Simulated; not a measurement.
# O8KRu4, PBE: a self-consistent calculation at fixed positions

Program: an electronic-structure code (development build), plane waves with its own PAW datasets. The cell is a slab in vacuum. It was generated, and needn't be a real material.

## Input

Lengths are in Å, energies in eV and positions fractional. Keys for the starting density, mixing and convergence are left out.

```yaml
crystal:
  lattice:
    - [3.135114, 0.0, 0.0]
    - [-1.527009, 7.00866, 0.0]
    - [0.0, 0.0, 23.06803327]
  atoms:
    - { symbol: O, position: [0.273806, 0.695449, 0.50307311] }
    - { symbol: O, position: [0.655527, 0.412579, 0.47029417] }
    - { symbol: O, position: [0.069718, 0.307579, 0.56025589] }
    - { symbol: O, position: [0.785054, 0.622519, 0.58823318] }
    - { symbol: K, position: [0.421613, 0.999442, 0.38829899] }
    - { symbol: Ru, position: [0.228094, 0.532764, 0.43479077], spin: 2.0 }
    - { symbol: Ru, position: [0.535059, 0.175206, 0.52360789], spin: 2.0 }
    - { symbol: Ru, position: [0.157498, 0.476308, 0.63152472], spin: -2.0 }
    - { symbol: Ru, position: [0.797715, 0.844732, 0.52578505], spin: -2.0 }
    - { symbol: O, position: [0.147125, 0.35537, 0.36847528] }
    - { symbol: O, position: [0.464034, 0.947349, 0.57611573] }
    - { symbol: O, position: [0.773939, 0.638641, 0.39181382] }
    - { symbol: O, position: [0.913683, 0.0293, 0.48416904] }
kpoints:
  mp_grid: { grid: [6, 3, 1], shift: [0.5, 0.5, 0.0] }
magnetization:
  spin_polarized: true
scf:
  occupations: { method: fermi_dirac }
hamiltonian:
  pseudopotentials: { kind: paw }
  xc: pbe
efield:
  axis: 3
  dipole_correction: true
basis:
  ecutwfc: 420
```

## Result

- Free energy: -29576.6236 eV per cell, -2275.1249 eV per atom (its zero depends on the PAW datasets)
- Energy extrapolated to zero smearing: -29576.4498 eV per cell
- Valence electrons: 121
- k-points at the start of the run: 9
- Spin: collinear
- Total spin moment of the cell: about -0.1 μB

Electrons near each atom are the smooth valence density's integral over a sphere (radii in Å: O 0.95, K 1.40, Ru 1.40). The spheres may overlap, only waves up to 11 Å⁻¹ are summed, and the values aren't ionic charges. The spin moments are the program's own, from other spheres that don't overlap.

| Atom | Electrons | Spin moment, μB |
|---|---|---|
| O 1 | 5.80 | 0.00 |
| O 2 | 5.72 | -0.03 |
| O 3 | 5.65 | -0.08 |
| O 4 | 5.53 | -0.13 |
| K 5 | 7.84 | 0.00 |
| Ru 6 | 15.80 | 0.50 |
| Ru 7 | 15.65 | -0.14 |
| Ru 8 | 14.85 | -0.67 |
| Ru 9 | 16.89 | -0.02 |
| O 10 | 5.42 | 0.57 |
| O 11 | 5.70 | -0.01 |
| O 12 | 5.60 | 0.07 |
| O 13 | 6.05 | -0.01 |

Long-wave Fourier components of the smooth valence density, as its integral over the cell times exp(-iG·r), in electrons:

| h k l | d, Å | Re | Im |
|---|---|---|---|
| 0 0 1 | 23.068 | -106 | 2.85 |
| 0 0 2 | 11.534 | 68.0 | -4.48 |
| 0 0 3 | 7.689 | -26.8 | 5.10 |
| 0 1 0 | 7.009 | -15.2 | 1.52 |
| 0 1 1 | 6.706 | 9.52 | -4.60 |
| 0 1 -1 | 6.706 | 8.83 | 0.46 |
| 0 1 2 | 5.990 | 3.92 | 2.63 |
| 0 1 -2 | 5.990 | 5.84 | 3.19 |
| 0 0 4 | 5.767 | -0.21 | -6.08 |
| 0 1 3 | 5.180 | -16.3 | 6.93 |
| 0 1 -3 | 5.180 | -19.9 | -11.8 |
| 0 0 5 | 4.614 | 6.76 | 8.44 |
| 0 1 4 | 4.453 | 20.9 | -20.5 |
| 0 1 -4 | 4.453 | 25.6 | 20.4 |

This state isn't known to be the ground state.
